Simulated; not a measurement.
# Be16O15N, PBEsol: a self-consistent calculation at fixed positions

Program: an electronic-structure code (development build), plane waves with its own PAW datasets. The cell is a crystal's, with a point defect. It was generated, and needn't be a real material.

## Input

Lengths are in Å, energies in eV and positions fractional. Keys for the starting density, mixing and convergence are left out.

```yaml
crystal:
  lattice:
    - [5.45197079, 0.0, 0.0]
    - [-2.72598539, 4.7215452, 0.0]
    - [0.0, 0.0, 8.80493282]
  atoms:
    - { symbol: Be, position: [0.166666667, 0.833333333, 0.0] }
    - { symbol: Be, position: [0.166666667, 0.833333333, 0.5] }
    - { symbol: Be, position: [0.166666667, 0.333333333, 0.0] }
    - { symbol: Be, position: [0.166666667, 0.333333333, 0.5] }
    - { symbol: Be, position: [0.666666667, 0.833333333, 0.0] }
    - { symbol: Be, position: [0.666666667, 0.833333333, 0.5] }
    - { symbol: Be, position: [0.666666667, 0.333333333, 0.0] }
    - { symbol: Be, position: [0.666666667, 0.333333333, 0.5] }
    - { symbol: Be, position: [0.333333333, 0.666666667, 0.25] }
    - { symbol: Be, position: [0.333333333, 0.666666667, 0.75] }
    - { symbol: Be, position: [0.333333333, 0.166666667, 0.25] }
    - { symbol: Be, position: [0.333333333, 0.166666667, 0.75] }
    - { symbol: Be, position: [0.833333333, 0.666666667, 0.25] }
    - { symbol: Be, position: [0.833333333, 0.666666667, 0.75] }
    - { symbol: Be, position: [0.833333333, 0.166666667, 0.25] }
    - { symbol: Be, position: [0.833333333, 0.166666667, 0.75] }
    - { symbol: O, position: [0.166666667, 0.833333333, 0.1895] }
    - { symbol: O, position: [0.166666667, 0.833333333, 0.6895] }
    - { symbol: O, position: [0.166666667, 0.333333333, 0.1895] }
    - { symbol: O, position: [0.166666667, 0.333333333, 0.6895] }
    - { symbol: O, position: [0.666666667, 0.833333333, 0.1895] }
    - { symbol: O, position: [0.666666667, 0.833333333, 0.6895] }
    - { symbol: O, position: [0.666666667, 0.333333333, 0.1895] }
    - { symbol: O, position: [0.666666667, 0.333333333, 0.6895] }
    - { symbol: O, position: [0.333333333, 0.666666667, 0.4395] }
    - { symbol: O, position: [0.333333333, 0.666666667, 0.9395] }
    - { symbol: O, position: [0.333333333, 0.166666667, 0.4395] }
    - { symbol: O, position: [0.333333333, 0.166666667, 0.9395] }
    - { symbol: O, position: [0.833333333, 0.666666667, 0.4395] }
    - { symbol: O, position: [0.833333333, 0.666666667, 0.9395] }
    - { symbol: O, position: [0.833333333, 0.166666667, 0.4395] }
    - { symbol: "N", position: [0.833333333, 0.166666667, 0.9395], spin: 1.0 }
kpoints:
  mp_grid: { grid: [4, 4, 2], shift: [0.0, 0.0, 0.5] }
magnetization:
  spin_polarized: true
scf:
  occupations: { method: fermi_dirac, width: 0.0998 }
hamiltonian:
  pseudopotentials: { kind: paw }
  xc: pbesol
basis:
  ecutwfc: 420
```

## Result

- Free energy: -10282.0780 eV per cell, -321.3149 eV per atom (its zero depends on the PAW datasets)
- Energy extrapolated to zero smearing: -10282.0115 eV per cell
- Valence electrons: 127
- k-points at the start of the run: 5
- Spin: collinear
- Total spin moment of the cell: about 0.9 μB

Electrons near each atom are the smooth valence density's integral over a sphere (radii in Å: Be 1.31, O 0.95, N 1.02). The spheres may overlap, only waves up to 11 Å⁻¹ are summed, and the values aren't ionic charges. The spin moments are the program's own, from other spheres that don't overlap.

| Atom | Electrons | Spin moment, μB |
|---|---|---|
| Be 1 | 4.22 | 0.00 |
| Be 2 | 4.23 | 0.00 |
| Be 3 | 4.21 | 0.01 |
| Be 4 | 4.23 | 0.00 |
| Be 5 | 4.21 | 0.01 |
| Be 6 | 4.23 | 0.00 |
| Be 7 | 4.21 | 0.01 |
| Be 8 | 4.23 | 0.00 |
| Be 9 | 4.23 | 0.00 |
| Be 10 | 4.22 | 0.00 |
| Be 11 | 4.23 | 0.00 |
| Be 12 | 4.22 | 0.00 |
| Be 13 | 4.23 | 0.00 |
| Be 14 | 4.22 | 0.00 |
| Be 15 | 4.22 | 0.00 |
| Be 16 | 4.23 | 0.01 |
| O 17 | 5.89 | 0.00 |
| O 18 | 5.89 | 0.00 |
| O 19 | 5.89 | 0.02 |
| O 20 | 5.89 | 0.02 |
| O 21 | 5.89 | 0.02 |
| O 22 | 5.89 | 0.02 |
| O 23 | 5.89 | 0.02 |
| O 24 | 5.89 | 0.02 |
| O 25 | 5.89 | 0.00 |
| O 26 | 5.88 | 0.04 |
| O 27 | 5.89 | 0.00 |
| O 28 | 5.88 | 0.04 |
| O 29 | 5.89 | 0.00 |
| O 30 | 5.88 | 0.04 |
| O 31 | 5.89 | 0.00 |
| N 32 | 5.06 | 0.36 |

Long-wave Fourier components of the smooth valence density, as its integral over the cell times exp(-iG·r), in electrons:

| h k l | d, Å | Re | Im |
|---|---|---|---|
| 0 0 1 | 8.805 | -0.90 | -0.36 |
| 1 -1 0 | 4.721 | 0.47 | -0.83 |
| 0 1 0 | 4.721 | -0.47 | 0.83 |
| 1 0 0 | 4.721 | -0.47 | -0.83 |
| 0 0 2 | 4.402 | -0.71 | -0.68 |
| 1 -1 1 | 4.161 | 0.75 | -0.59 |
| 1 -1 -1 | 4.161 | 0.14 | -0.95 |
| 0 1 1 | 4.161 | -0.75 | 0.59 |
| 0 1 -1 | 4.161 | -0.14 | 0.95 |
| 1 0 1 | 4.161 | -0.14 | -0.95 |
| 1 0 -1 | 4.161 | -0.75 | -0.59 |
| 1 -1 2 | 3.220 | 0.94 | -0.28 |
| 1 -1 -2 | 3.220 | -0.23 | -0.96 |
| 0 1 2 | 3.220 | -0.94 | 0.28 |

This state isn't known to be the ground state.
